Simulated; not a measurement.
# Sn4Be10Si2, PBE: a self-consistent calculation at fixed positions

Program: an electronic-structure code (development build), plane waves with its own PAW datasets. The cell is a known structure type with other elements put in, at an estimated volume. It was generated, and needn't be a real material.

## Input

Lengths are in Å, energies in eV and positions fractional. Keys for the starting density, mixing and convergence are left out.

```yaml
crystal:
  lattice:
    - [0.0, 0.0, 4.553212]
    - [4.670632, -4.670632, 2.276606]
    - [4.670632, 4.670632, -2.276606]
  atoms:
    - { symbol: Sn, position: [0.6683, 0.5, 0.8366] }
    - { symbol: Sn, position: [0.1683, 0.1634, 0.5] }
    - { symbol: Sn, position: [0.3317, 0.5, 0.1634] }
    - { symbol: Sn, position: [0.8317, 0.8366, 0.5] }
    - { symbol: Be, position: [0.21346, 0.85692, 0.28384] }
    - { symbol: Be, position: [0.07038, 0.71616, 0.85692] }
    - { symbol: Be, position: [0.78654, 0.14308, 0.71616] }
    - { symbol: Be, position: [0.92962, 0.28384, 0.14308] }
    - { symbol: Be, position: [0.28654, 0.28384, 0.85692] }
    - { symbol: Be, position: [0.42962, 0.85692, 0.71616] }
    - { symbol: Be, position: [0.71346, 0.71616, 0.14308] }
    - { symbol: Be, position: [0.57038, 0.14308, 0.28384] }
    - { symbol: Be, position: [0.75, 0.5, 0.5] }
    - { symbol: Be, position: [0.25, 0.5, 0.5] }
    - { symbol: Si, position: [0.25, 0.0, 0.0] }
    - { symbol: Si, position: [0.75, 0.0, 0.0] }
kpoints:
  mp_grid: { grid: [5, 3, 3], shift: [0.5, 0.5, 0.5] }
magnetization:
  spin_polarized: false
scf:
  occupations: { method: gaussian, width: 0.0776 }
  lower_state_search: "off"
hamiltonian:
  pseudopotentials: { kind: paw }
  xc: pbe
basis:
  ecutwfc: 420
```

## Result

- Free energy: -26284.2915 eV per cell, -1642.7682 eV per atom (its zero depends on the PAW datasets)
- Energy extrapolated to zero smearing: -26284.2794 eV per cell
- Valence electrons: 84
- k-points at the start of the run: 16
- Spin: not polarised

Electrons near each atom are the smooth valence density's integral over a sphere (radii in Å: Sn 1.40, Be 1.31, Si 1.40). The spheres may overlap, only waves up to 11 Å⁻¹ are summed, and the values aren't ionic charges.

| Atom | Electrons |
|---|---|
| Sn 1 | 12.63 |
| Sn 2 | 12.63 |
| Sn 3 | 12.63 |
| Sn 4 | 12.63 |
| Be 5 | 1.97 |
| Be 6 | 1.98 |
| Be 7 | 1.97 |
| Be 8 | 1.98 |
| Be 9 | 1.97 |
| Be 10 | 1.98 |
| Be 11 | 1.97 |
| Be 12 | 1.98 |
| Be 13 | 1.99 |
| Be 14 | 1.99 |
| Si 15 | 3.97 |
| Si 16 | 3.97 |

Long-wave Fourier components of the smooth valence density, as its integral over the cell times exp(-iG·r), in electrons:

| h k l | d, Å | Re | Im |
|---|---|---|---|
| 0 0 1 | 6.605 | -6.15 | 0.00 |
| 0 1 0 | 6.605 | -6.15 | 0.00 |
| 0 1 1 | 4.671 | -16.5 | 0.00 |
| 0 1 -1 | 4.671 | -16.5 | 0.00 |
| 0 0 2 | 3.303 | 10.6 | 0.00 |
| 0 2 0 | 3.303 | 10.6 | 0.00 |
| 1 0 1 | 3.078 | -23.6 | 0.00 |
| 1 0 -2 | 3.078 | 23.6 | 0.00 |
| 1 1 1 | 3.078 | 23.6 | 0.00 |
| 1 1 -2 | 3.078 | -23.6 | 0.00 |
| 1 2 0 | 3.078 | -23.6 | 0.00 |
| 1 2 -1 | 3.078 | 23.6 | 0.00 |
| 1 -1 0 | 3.078 | 23.6 | 0.00 |
| 1 -1 -1 | 3.078 | -23.6 | 0.00 |

This state isn't known to be the ground state.
